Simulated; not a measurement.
# Pd2Be2, a composed functional: a self-consistent calculation at fixed positions

Program: an electronic-structure code (development build), plane waves with its own PAW datasets. The cell is a known structure type with other elements put in, at an estimated volume. It was generated, and needn't be a real material.

## Input

Lengths are in Å, energies in eV and positions fractional. Keys for the starting density, mixing and convergence are left out.

```yaml
crystal:
  lattice:
    - [3.3416676, 0.0, 0.0]
    - [-1.6708338, 2.89396949, 0.0]
    - [0.0, 0.0, 4.25162415]
  atoms:
    - { symbol: Pd, position: [0.0, 0.0, 0.0], spin: 1.0 }
    - { symbol: Pd, position: [0.0, 0.0, 0.5], spin: 1.0 }
    - { symbol: Be, position: [0.33333, 0.66667, 0.25], spin: 0.0 }
    - { symbol: Be, position: [0.66666, 0.33333, 0.75], spin: 0.0 }
kpoints:
  mp_grid: { grid: [4, 4, 3], shift: [0, 0, 0] }
magnetization:
  spin_polarized: true
scf:
  occupations: { method: fermi_dirac, width: 0.0231 }
hamiltonian:
  pseudopotentials: { kind: paw }
  xc: { preset: r2scan0, exx: 0.169 }
basis:
  ecutwfc: 500
```

## Result

The hybrid ran on the mesh above. Its free energy and density were then corrected to a 6×6×4 mesh, by adding the change that an r2SCAN run showed between the two meshes.

- Free energy: -14152.1746 eV per cell, -3538.0437 eV per atom (its zero depends on the PAW datasets)
- Valence electrons: 40
- k-points at the start of the run: 8
- Spin: collinear, with every site's spin moment under 0.01 μB

Electrons near each atom are the smooth valence density's integral over a sphere (radii in Å: Pd 1.40, Be 1.31). The spheres may overlap, only waves up to 11 Å⁻¹ are summed, and the values aren't ionic charges.

| Atom | Electrons |
|---|---|
| Pd 1 | 18.68 |
| Pd 2 | 18.68 |
| Be 3 | 2.82 |
| Be 4 | 2.82 |

Long-wave Fourier components of the smooth valence density, as its integral over the cell times exp(-iG·r), in electrons:

| h k l | d, Å | Re | Im |
|---|---|---|---|
| 0 1 0 | 2.894 | 22.2 | 0.00 |
| 1 0 0 | 2.894 | 22.2 | 0.00 |
| 1 -1 0 | 2.894 | 22.2 | 0.00 |
| 0 1 1 | 2.392 | 0.38 | 0.00 |
| 0 1 -1 | 2.392 | -0.38 | 0.00 |
| 1 0 1 | 2.392 | -0.38 | 0.00 |
| 1 0 -1 | 2.392 | 0.38 | 0.00 |
| 1 -1 1 | 2.392 | 0.38 | 0.00 |
| 1 -1 -1 | 2.392 | -0.38 | 0.00 |
| 0 0 2 | 2.126 | 16.0 | 0.00 |
| 0 1 2 | 1.713 | 11.3 | 0.00 |
| 0 1 -2 | 1.713 | 11.3 | 0.00 |
| 1 0 2 | 1.713 | 11.3 | 0.00 |
| 1 0 -2 | 1.713 | 11.3 | 0.00 |

This state isn't known to be the ground state.
